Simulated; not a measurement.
# WCl6, PBE: a self-consistent calculation at fixed positions

Program: an electronic-structure code (development build), plane waves with its own PAW datasets. The cell is a slab in vacuum. It was generated, and needn't be a real material.

## Input

Lengths are in Å, energies in eV and positions fractional. Keys for the starting density, mixing and convergence are left out.

```yaml
crystal:
  lattice:
    - [6.241177, 0.0, 0.0]
    - [3.054646, 5.656876, 0.0]
    - [0.0, 0.0, 15.759294]
  atoms:
    - { symbol: W, position: [0.141387, 0.168039, 0.165391] }
    - { symbol: Cl, position: [0.890021, 0.464755, 0.232402] }
    - { symbol: Cl, position: [0.374547, 0.354284, 0.144343] }
    - { symbol: Cl, position: [0.971703, 0.287597, 0.043284] }
    - { symbol: Cl, position: [0.442728, 0.865745, 0.102454] }
    - { symbol: Cl, position: [0.974833, 0.926823, 0.194991] }
    - { symbol: Cl, position: [0.38444, 0.043336, 0.277882] }
kpoints:
  mp_grid: { grid: [4, 3, 1], shift: [0.0, 0.0, 0.0] }
magnetization:
  spin_polarized: false
scf:
  occupations: { method: fermi_dirac }
  lower_state_search: "off"
hamiltonian:
  pseudopotentials: { kind: paw }
  xc: pbe
basis:
  ecutwfc: 420
```

## Result

- Free energy: -16866.5622 eV per cell, -2409.5089 eV per atom (its zero depends on the PAW datasets)
- Energy extrapolated to zero smearing: -16866.5619 eV per cell
- Valence electrons: 56
- k-points at the start of the run: 7
- Spin: not polarised

Electrons near each atom are the smooth valence density's integral over a sphere (radii in Å: W 1.40, Cl 1.28). The spheres may overlap, only waves up to 11 Å⁻¹ are summed, and the values aren't ionic charges.

| Atom | Electrons |
|---|---|
| W 1 | 13.11 |
| Cl 2 | 6.40 |
| Cl 3 | 6.28 |
| Cl 4 | 6.33 |
| Cl 5 | 6.34 |
| Cl 6 | 6.24 |
| Cl 7 | 6.33 |

Long-wave Fourier components of the smooth valence density, as its integral over the cell times exp(-iG·r), in electrons:

| h k l | d, Å | Re | Im |
|---|---|---|---|
| 0 0 1 | 15.759 | 25.0 | -42.9 |
| 0 0 2 | 7.880 | -17.3 | -29.6 |
| 0 1 0 | 5.657 | 9.64 | -15.8 |
| 1 0 0 | 5.492 | 8.80 | -13.0 |
| 1 1 0 | 5.438 | -11.0 | -19.1 |
| 0 1 1 | 5.324 | -8.53 | -16.9 |
| 0 1 -1 | 5.324 | 13.5 | 0.06 |
| 0 0 3 | 5.253 | -17.9 | 1.04 |
| 1 0 1 | 5.186 | -5.53 | -12.3 |
| 1 0 -1 | 5.186 | 15.7 | 0.33 |
| 1 1 1 | 5.140 | -14.8 | -0.81 |
| 1 1 -1 | 5.140 | 10.2 | -19.1 |
| 0 1 2 | 4.595 | -14.0 | -1.33 |
| 0 1 -2 | 4.595 | 3.77 | 6.85 |

This state isn't known to be the ground state.
